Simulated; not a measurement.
# Bi2K2S4, PBE with spin-orbit coupling: a self-consistent calculation at fixed positions

Program: an electronic-structure code (development build), plane waves with its own PAW datasets. The cell is strained, with displaced atoms. It was generated, and needn't be a real material.

## Input

Lengths are in Å, energies in eV and positions fractional. Keys for the starting density, mixing and convergence are left out.

```yaml
crystal:
  lattice:
    - [6.267319, 3.731444, -0.087763]
    - [-2.069381, 3.697278, -0.024346]
    - [-0.066413, -2.553333, 7.506736]
  atoms:
    - { symbol: Bi, position: [0.052089, 0.988949, 0.020978] }
    - { symbol: Bi, position: [0.507738, 0.502625, 0.975565] }
    - { symbol: K, position: [0.255059, 0.708579, 0.468223] }
    - { symbol: K, position: [0.770582, 0.314414, 0.516913] }
    - { symbol: S, position: [0.357593, 0.082452, 0.216375] }
    - { symbol: S, position: [0.86758, 0.57945, 0.208102] }
    - { symbol: S, position: [0.130517, 0.399265, 0.801076] }
    - { symbol: S, position: [0.61256, 0.947968, 0.778642] }
kpoints:
  mp_grid: { grid: [3, 5, 3], shift: [0.5, 0.5, 0.0] }
magnetization:
  noncollinear: true
  spin_orbit: true
scf:
  occupations: { method: fermi_dirac, width: 0.0187 }
hamiltonian:
  pseudopotentials: { kind: paw_fr }
  xc: pbe
basis:
  ecutwfc: 420
```

## Result

- Free energy: -31565.9207 eV per cell, -3945.7401 eV per atom (its zero depends on the PAW datasets)
- Energy extrapolated to zero smearing: -31565.9207 eV per cell
- Valence electrons: 72
- k-points at the start of the run: 23
- Spin: spinor wavefunctions, with every site's spin moment under 0.01 μB

Electrons near each atom are the smooth valence density's integral over a sphere (radii in Å: Bi 1.40, K 1.40, S 1.32). The spheres may overlap, only waves up to 11 Å⁻¹ are summed, and the values aren't ionic charges.

| Atom | Electrons |
|---|---|
| Bi 1 | 12.73 |
| Bi 2 | 12.64 |
| K 3 | 7.86 |
| K 4 | 7.83 |
| S 5 | 5.34 |
| S 6 | 5.20 |
| S 7 | 5.26 |
| S 8 | 5.24 |

Long-wave Fourier components of the smooth valence density, as the integral over the cell of the density times exp(-iG·r), in electrons:

| h k l | d, Å | Re | Im |
|---|---|---|---|
| 0 0 1 | 7.478 | 15.6 | -0.53 |
| 1 0 0 | 7.168 | -0.02 | -4.24 |
| 1 0 -1 | 5.725 | 2.10 | 0.23 |
| 1 0 1 | 4.758 | -3.16 | -6.98 |
| 0 1 -1 | 4.087 | 0.77 | 2.33 |
| 0 1 0 | 4.063 | -3.56 | 0.09 |
| 0 0 2 | 3.739 | 16.8 | 1.60 |
| 1 1 -1 | 3.668 | 8.33 | -0.94 |
| 1 0 -2 | 3.596 | -2.71 | 3.08 |
| 2 0 0 | 3.584 | 4.30 | -4.52 |
| 1 -1 0 | 3.576 | 3.02 | -4.04 |
| 1 1 0 | 3.495 | 15.6 | -4.98 |
| 2 0 -1 | 3.491 | 14.8 | -10.5 |
| 1 -1 1 | 3.443 | 15.0 | -3.74 |

This state isn't known to be the ground state.
